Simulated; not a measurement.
# Ni2TbP2, PBE: a self-consistent calculation at fixed positions

Program: an electronic-structure code (development build), plane waves with its own PAW datasets. The cell is strained, with displaced atoms. It was generated, and needn't be a real material.

## Input

Lengths are in Å, energies in eV and positions fractional. Keys for the starting density, mixing and convergence are left out.

```yaml
crystal:
  lattice:
    - [-0.002514, 3.839198, -0.02627]
    - [3.931281, -0.002514, 0.017263]
    - [1.943501, 1.950119, -4.800637]
  atoms:
    - { symbol: Ni, position: [0.747325, 0.214924, 0.570663] }
    - { symbol: Ni, position: [0.198182, 0.739826, 0.492087] }
    - { symbol: Tb, position: [0.00619, 0.988915, 0.003596] }
    - { symbol: P, position: [0.352798, 0.399855, 0.230061] }
    - { symbol: P, position: [0.637902, 0.620852, 0.721007] }
kpoints:
  mp_grid: { grid: [5, 5, 4], shift: [0.0, 0.0, 0.0] }
magnetization:
  spin_polarized: false
scf:
  occupations: { method: fermi_dirac }
  lower_state_search: "off"
hamiltonian:
  pseudopotentials: { kind: paw }
  xc: pbe
basis:
  ecutwfc: 420
```

## Result

- Free energy: -23133.6446 eV per cell, -4626.7289 eV per atom (its zero depends on the PAW datasets)
- Energy extrapolated to zero smearing: -23133.2323 eV per cell
- Valence electrons: 65
- k-points at the start of the run: 51
- Spin: not polarised

Electrons near each atom are the smooth valence density's integral over a sphere (radii in Å: Ni 1.38, Tb 1.40, P 1.39). The spheres may overlap, only waves up to 11 Å⁻¹ are summed, and the values aren't ionic charges.

| Atom | Electrons |
|---|---|
| Ni 1 | 18.36 |
| Ni 2 | 18.31 |
| Tb 3 | 16.99 |
| P 4 | 4.81 |
| P 5 | 5.55 |

Long-wave Fourier components of the smooth valence density, as the integral over the cell of the density times exp(-iG·r), in electrons:

| h k l | d, Å | Re | Im |
|---|---|---|---|
| 0 0 1 | 4.796 | -15.3 | 5.71 |
| 0 1 0 | 3.649 | 11.7 | 1.50 |
| 0 1 1 | 3.626 | 15.2 | 0.10 |
| 1 0 1 | 3.581 | -2.04 | -1.21 |
| 1 0 0 | 3.548 | 14.5 | 0.16 |
| 1 -1 0 | 2.748 | -11.9 | -1.68 |
| 1 1 1 | 2.745 | -10.9 | -2.46 |
| 0 1 -1 | 2.491 | 3.81 | -2.04 |
| 1 0 2 | 2.473 | 25.6 | -3.67 |
| 0 1 2 | 2.470 | 1.84 | 3.17 |
| 1 0 -1 | 2.441 | 13.4 | 0.43 |
| 1 -1 1 | 2.401 | 30.7 | -4.71 |
| 0 0 2 | 2.398 | 27.1 | -9.23 |
| 1 1 2 | 2.386 | 29.4 | -1.78 |

This state isn't known to be the ground state. Spin polarisation was switched off, and a magnetic state may lie much lower.
